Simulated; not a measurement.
# Hf4Si4Pd4, PBE: a self-consistent calculation at fixed positions

Program: an electronic-structure code (development build), plane waves with its own PAW datasets. The cell is strained, with displaced atoms. It was generated, and needn't be a real material.

## Input

Lengths are in Å, energies in eV and positions fractional. Keys for the starting density, mixing and convergence are left out.

```yaml
crystal:
  lattice:
    - [6.510937, -0.102334, 0.101529]
    - [-0.060341, 3.907331, 0.008648]
    - [0.116905, 0.016888, 7.63801]
  atoms:
    - { symbol: Hf, position: [0.041659, 0.248389, 0.185477] }
    - { symbol: Hf, position: [0.46901, 0.753749, 0.690378] }
    - { symbol: Hf, position: [0.526155, 0.247018, 0.31876] }
    - { symbol: Hf, position: [0.974003, 0.765421, 0.815501] }
    - { symbol: Si, position: [0.770206, 0.255807, 0.63089] }
    - { symbol: Si, position: [0.740979, 0.768472, 0.139632] }
    - { symbol: Si, position: [0.268198, 0.262437, 0.867099] }
    - { symbol: Si, position: [0.249034, 0.748126, 0.365183] }
    - { symbol: Pd, position: [0.149245, 0.234587, 0.554451] }
    - { symbol: Pd, position: [0.359581, 0.753602, 0.057343] }
    - { symbol: Pd, position: [0.640627, 0.252612, 0.935606] }
    - { symbol: Pd, position: [0.863645, 0.743621, 0.433652] }
kpoints:
  mp_grid: { grid: [3, 5, 3], shift: [0.5, 0.0, 0.0] }
magnetization:
  spin_polarized: false
scf:
  occupations: { method: fermi_dirac }
  lower_state_search: "off"
hamiltonian:
  pseudopotentials: { kind: paw }
  xc: pbe
basis:
  ecutwfc: 420
```

## Result

- Free energy: -93330.8643 eV per cell, -7777.5720 eV per atom (its zero depends on the PAW datasets)
- Energy extrapolated to zero smearing: -93330.8152 eV per cell
- Valence electrons: 192
- k-points at the start of the run: 23
- Spin: not polarised

Electrons near each atom are the smooth valence density's integral over a sphere (radii in Å: Hf 1.40, Si 1.40, Pd 1.40). The spheres may overlap, only waves up to 11 Å⁻¹ are summed, and the values aren't ionic charges.

| Atom | Electrons |
|---|---|
| Hf 1 | 23.99 |
| Hf 2 | 24.01 |
| Hf 3 | 24.02 |
| Hf 4 | 23.96 |
| Si 5 | 3.76 |
| Si 6 | 3.75 |
| Si 7 | 3.84 |
| Si 8 | 3.87 |
| Pd 9 | 17.60 |
| Pd 10 | 17.62 |
| Pd 11 | 17.57 |
| Pd 12 | 17.60 |

Long-wave Fourier components of the smooth valence density, as the integral over the cell of the density times exp(-iG·r), in electrons:

| h k l | d, Å | Re | Im |
|---|---|---|---|
| 0 0 1 | 7.635 | 0.11 | -0.14 |
| 1 0 0 | 6.506 | -0.86 | -3.78 |
| 1 0 1 | 5.030 | -3.07 | -1.31 |
| 1 0 -1 | 4.878 | -0.60 | 1.28 |
| 0 1 0 | 3.906 | 3.88 | -0.06 |
| 0 0 2 | 3.818 | -16.3 | 4.15 |
| 0 1 1 | 3.485 | -45.8 | 3.36 |
| 0 1 -1 | 3.470 | 45.6 | -0.21 |
| 1 -1 0 | 3.396 | 2.89 | -2.42 |
| 1 0 2 | 3.338 | -31.3 | -0.66 |
| 1 1 0 | 3.304 | 0.19 | -0.15 |
| 2 0 0 | 3.253 | 51.7 | -1.29 |
| 1 0 -2 | 3.249 | 31.5 | 0.28 |
| 1 -1 1 | 3.116 | -25.4 | 1.23 |

This state isn't known to be the ground state.
